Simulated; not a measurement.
# ScV2O8K3, PBE: a self-consistent calculation at fixed positions

Program: an electronic-structure code (development build), plane waves with its own PAW datasets. The cell matches entry 4331324 of the Crystallography Open Database, at 1.000 times its volume per atom.

## Input

Lengths are in Å, energies in eV and positions fractional. Keys for the starting density, mixing and convergence are left out.

```yaml
crystal:
  lattice:
    - [5.7638, 0.0, 0.0]
    - [-2.8819, 4.9916, 0.0]
    - [0.0, 0.0, 7.4746]
  atoms:
    - { symbol: Sc, position: [0.0, 0.0, 0.5] }
    - { symbol: V, position: [0.6667, 0.3333, 0.74601], spin: 2.0 }
    - { symbol: V, position: [0.3333, 0.6667, 0.25399], spin: 2.0 }
    - { symbol: O, position: [0.6667, 0.3333, 0.965] }
    - { symbol: O, position: [0.3333, 0.6667, 0.035] }
    - { symbol: O, position: [0.3402, 0.17011, 0.6665] }
    - { symbol: O, position: [0.82989, 0.17009, 0.6665] }
    - { symbol: O, position: [0.82991, 0.6598, 0.6665] }
    - { symbol: O, position: [0.17011, 0.3402, 0.3335] }
    - { symbol: O, position: [0.17009, 0.82989, 0.3335] }
    - { symbol: O, position: [0.6598, 0.82991, 0.3335] }
    - { symbol: K, position: [0.6667, 0.3333, 0.31028] }
    - { symbol: K, position: [0.3333, 0.6667, 0.68972] }
    - { symbol: K, position: [0.0, 0.0, 0.0] }
kpoints:
  mp_grid: { grid: [4, 4, 3], shift: [0.0, 0.0, 0.0] }
magnetization:
  spin_polarized: true
scf:
  occupations: { method: gaussian, width: 0.2703 }
hamiltonian:
  pseudopotentials: { kind: paw }
  xc: pbe
basis:
  ecutwfc: 420
```

## Result

- Free energy: -17129.6841 eV per cell, -1223.5489 eV per atom (its zero depends on the PAW datasets)
- Energy extrapolated to zero smearing: -17129.6841 eV per cell
- Valence electrons: 112
- k-points at the start of the run: 17
- Spin: collinear, with every site's spin moment under 0.01 μB

Electrons near each atom are the smooth valence density's integral over a sphere (radii in Å: Sc 1.40, V 1.40, O 0.95, K 1.40). The spheres may overlap, only waves up to 11 Å⁻¹ are summed, and the values aren't ionic charges.

| Atom | Electrons |
|---|---|
| Sc 1 | 9.97 |
| V 2 | 14.92 |
| V 3 | 14.92 |
| O 4 | 5.71 |
| O 5 | 5.71 |
| O 6 | 5.73 |
| O 7 | 5.73 |
| O 8 | 5.73 |
| O 9 | 5.73 |
| O 10 | 5.73 |
| O 11 | 5.73 |
| K 12 | 7.88 |
| K 13 | 7.88 |
| K 14 | 7.80 |

Long-wave Fourier components of the smooth valence density, as its integral over the cell times exp(-iG·r), in electrons:

| h k l | d, Å | Re | Im |
|---|---|---|---|
| 0 0 1 | 7.475 | -14.4 | 0.00 |
| 0 1 0 | 4.992 | -2.90 | 0.00 |
| 1 0 0 | 4.992 | -2.90 | 0.00 |
| 1 -1 0 | 4.992 | -2.92 | 0.00 |
| 0 1 1 | 4.151 | 10.8 | 0.00 |
| 0 1 -1 | 4.151 | -23.2 | 0.00 |
| 1 0 1 | 4.151 | -23.2 | 0.00 |
| 1 0 -1 | 4.151 | 10.8 | 0.00 |
| 1 -1 1 | 4.151 | 10.8 | 0.00 |
| 1 -1 -1 | 4.151 | -23.2 | 0.00 |
| 0 0 2 | 3.737 | -20.0 | 0.00 |
| 0 1 2 | 2.992 | 18.6 | 0.00 |
| 0 1 -2 | 2.992 | 15.5 | 0.00 |
| 1 0 2 | 2.992 | 15.5 | 0.00 |

This state isn't known to be the ground state.
